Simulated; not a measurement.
# Li2Cu2S4, RPBE: a self-consistent calculation at fixed positions

Program: an electronic-structure code (development build), plane waves with its own PAW datasets. The cell is a known structure type with other elements put in, at an estimated volume. It was generated, and needn't be a real material.

## Input

Lengths are in Å, energies in eV and positions fractional. Keys for the starting density, mixing and convergence are left out.

```yaml
crystal:
  lattice:
    - [0.0, 5.94759842, 0.0]
    - [-1.7169278, 0.99126574, 6.20626739]
    - [1.7169278, 0.99126574, 6.20626739]
  atoms:
    - { symbol: Li, position: [0.25, 0.25, 0.25], spin: 0.0 }
    - { symbol: Li, position: [0.75, 0.75, 0.75], spin: 0.0 }
    - { symbol: Cu, position: [0.0, 0.0, 0.0], spin: 1.0 }
    - { symbol: Cu, position: [0.5, 0.5, 0.5], spin: 1.0 }
    - { symbol: S, position: [0.36725, 0.89825, 0.89825], spin: 0.0 }
    - { symbol: S, position: [0.86725, 0.39825, 0.39825], spin: 0.0 }
    - { symbol: S, position: [0.13275, 0.60175, 0.60175], spin: 0.0 }
    - { symbol: S, position: [0.63275, 0.10175, 0.10175], spin: 0.0 }
kpoints:
  mp_grid: { grid: [3, 5, 5], shift: [0.0, 0.5, 0.5] }
magnetization:
  spin_polarized: true
scf:
  occupations: { method: fermi_dirac }
hamiltonian:
  pseudopotentials: { kind: paw }
  xc: rpbe
total_charge: -2
basis:
  ecutwfc: 420
```

## Result

- Free energy: -17281.0001 eV per cell, -2160.1250 eV per atom (its zero depends on the PAW datasets)
- Energy extrapolated to zero smearing: -17280.9167 eV per cell
- Valence electrons: 70
- k-points at the start of the run: 24
- Spin: collinear, with every site's spin moment under 0.01 μB

Electrons near each atom are the smooth valence density's integral over a sphere (radii in Å: Li 1.40, Cu 1.40, S 1.32). The spheres may overlap, only waves up to 11 Å⁻¹ are summed, and the values aren't ionic charges.

| Atom | Electrons |
|---|---|
| Li 1 | 2.73 |
| Li 2 | 2.73 |
| Cu 3 | 19.04 |
| Cu 4 | 19.04 |
| S 5 | 5.57 |
| S 6 | 5.57 |
| S 7 | 5.57 |
| S 8 | 5.57 |

Long-wave Fourier components of the smooth valence density, as its integral over the cell times exp(-iG·r), in electrons:

| h k l | d, Å | Re | Im |
|---|---|---|---|
| 0 1 1 | 6.206 | 36.0 | 0.00 |
| 0 2 2 | 3.103 | 23.7 | 0.00 |
| 1 0 1 | 2.937 | 24.2 | 0.00 |
| 1 1 0 | 2.937 | 24.2 | 0.00 |
| 2 0 0 | 2.937 | 24.3 | 0.00 |
| 1 0 -1 | 2.833 | 22.4 | 0.00 |
| 1 -1 0 | 2.833 | 22.4 | 0.00 |
| 2 1 1 | 2.833 | 22.4 | 0.00 |
| 1 1 2 | 2.506 | 36.6 | 0.00 |
| 1 2 1 | 2.506 | 36.6 | 0.00 |
| 2 -1 -1 | 2.506 | 36.6 | 0.00 |
| 1 -1 -2 | 2.324 | 19.5 | 0.00 |
| 1 -2 -1 | 2.324 | 19.5 | 0.00 |
| 2 2 2 | 2.324 | 19.5 | 0.00 |

This state isn't known to be the ground state.
